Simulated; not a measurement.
# Mo2Al2B2, revPBE: a self-consistent calculation at fixed positions

Program: an electronic-structure code (development build), plane waves with its own PAW datasets. The cell matches entry 1528606 of the Crystallography Open Database, at 1.040 times its volume per atom.

## Input

Lengths are in Å, energies in eV and positions fractional. Keys for the starting density, mixing and convergence are left out.

```yaml
crystal:
  lattice:
    - [3.254578, 0.0, 0.0]
    - [1.627289, -7.085191, 0.0]
    - [0.0, 0.0, -3.143119]
  atoms:
    - { symbol: Mo, position: [0.0891, 0.8218, 0.75] }
    - { symbol: Mo, position: [0.9109, 0.1782, 0.25] }
    - { symbol: Al, position: [0.304, 0.392, 0.75] }
    - { symbol: Al, position: [0.696, 0.608, 0.25] }
    - { symbol: B, position: [0.465, 0.07, 0.75] }
    - { symbol: B, position: [0.535, 0.93, 0.25] }
kpoints:
  mp_grid: { grid: [6, 3, 6], shift: [0.0, 0.0, 0.0] }
magnetization:
  spin_polarized: false
scf:
  occupations: { method: fermi_dirac }
  lower_state_search: "off"
hamiltonian:
  pseudopotentials: { kind: paw }
  xc: revpbe
basis:
  ecutwfc: 420
```

## Result

- Free energy: -11317.3259 eV per cell, -1886.2210 eV per atom (its zero depends on the PAW datasets)
- Energy extrapolated to zero smearing: -11317.3038 eV per cell
- Valence electrons: 40
- k-points at the start of the run: 40
- Spin: not polarised

Electrons near each atom are the smooth valence density's integral over a sphere (radii in Å: Mo 1.40, Al 1.40, B 1.15). The spheres may overlap, only waves up to 11 Å⁻¹ are summed, and the values aren't ionic charges.

| Atom | Electrons |
|---|---|
| Mo 1 | 12.90 |
| Mo 2 | 12.90 |
| Al 3 | 2.43 |
| Al 4 | 2.43 |
| B 5 | 3.17 |
| B 6 | 3.17 |

Long-wave Fourier components of the smooth valence density, as its integral over the cell times exp(-iG·r), in electrons:

| h k l | d, Å | Re | Im |
|---|---|---|---|
| 0 1 0 | 7.085 | 12.0 | 0.00 |
| 0 2 0 | 3.543 | -8.65 | 0.00 |
| 1 0 0 | 3.172 | 10.5 | 0.00 |
| 1 1 0 | 3.172 | 10.5 | 0.00 |
| 0 1 1 | 2.873 | -11.6 | 0.00 |
| 0 1 -1 | 2.873 | 11.6 | 0.00 |
| 1 2 0 | 2.680 | -2.82 | 0.00 |
| 1 -1 0 | 2.680 | -2.82 | 0.00 |
| 0 3 0 | 2.362 | -10.5 | 0.00 |
| 0 2 1 | 2.351 | -7.60 | 0.00 |
| 0 2 -1 | 2.351 | 7.60 | 0.00 |
| 1 0 1 | 2.233 | 5.83 | 0.00 |
| 1 0 -1 | 2.233 | -5.83 | 0.00 |
| 1 1 1 | 2.233 | -5.83 | 0.00 |

This state isn't known to be the ground state.
